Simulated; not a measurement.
# OFH, RPBE: a self-consistent calculation at fixed positions

Program: an electronic-structure code (development build), plane waves with its own PAW datasets. The system is an isolated atom, molecule or cluster in a periodic box.

## Input

Lengths are in Å, energies in eV and positions fractional. Keys for the starting density, mixing and convergence are left out.

```yaml
crystal:
  lattice:
    - [11.743058, 0.0, 0.0]
    - [0.0, 10.535717, 0.0]
    - [0.0, 0.0, 11.177501]
  atoms:
    - { symbol: O, position: [0.485308354, 0.483261417, 0.455513775] }
    - { symbol: F, position: [0.433575776, 0.516738583, 0.544486225] }
    - { symbol: H, position: [0.566424224, 0.506261525, 0.470116693] }
kpoints:
  mp_grid: { grid: [1, 1, 1], shift: [0.0, 0.0, 0.0] }
magnetization:
  spin_polarized: false
scf:
  occupations: { method: fermi_dirac }
  lower_state_search: "off"
hamiltonian:
  pseudopotentials: { kind: paw }
  xc: rpbe
basis:
  ecutwfc: 420
```

## Result

- Free energy: -1390.3730 eV per cell, -463.4577 eV per atom (its zero depends on the PAW datasets)
- Energy extrapolated to zero smearing: -1390.3730 eV per cell
- Valence electrons: 14
- k-points at the start of the run: 1
- Spin: not polarised

Electrons near each atom are the smooth valence density's integral over a sphere (radii in Å: O 0.95, F 0.96, H 0.66). The spheres may overlap, only waves up to 11 Å⁻¹ are summed, and the values aren't ionic charges.

| Atom | Electrons |
|---|---|
| O 1 | 6.28 |
| F 2 | 7.12 |
| H 3 | 1.00 |

Long-wave Fourier components of the smooth valence density, as its integral over the cell times exp(-iG·r), in electrons:

| h k l | d, Å | Re | Im |
|---|---|---|---|
| 1 0 0 | 11.743 | -13.0 | -3.09 |
| 0 0 1 | 11.178 | -13.1 | 0.08 |
| 0 1 0 | 10.536 | -13.5 | 0.10 |
| 1 0 1 | 8.096 | 12.9 | 2.96 |
| 1 0 -1 | 8.096 | 11.5 | 2.83 |
| 1 1 0 | 7.842 | 12.8 | 2.96 |
| 1 -1 0 | 7.842 | 12.4 | 3.04 |
| 0 1 1 | 7.667 | 12.3 | -0.19 |
| 0 1 -1 | 7.667 | 13.0 | -0.01 |
| 1 1 1 | 6.420 | -12.3 | -2.71 |
| 1 1 -1 | 6.420 | -11.7 | -2.82 |
| 1 -1 1 | 6.420 | -12.6 | -2.99 |
| 1 -1 -1 | 6.420 | -10.6 | -2.71 |
| 2 0 0 | 5.872 | 10.4 | 5.40 |

This state isn't known to be the ground state.
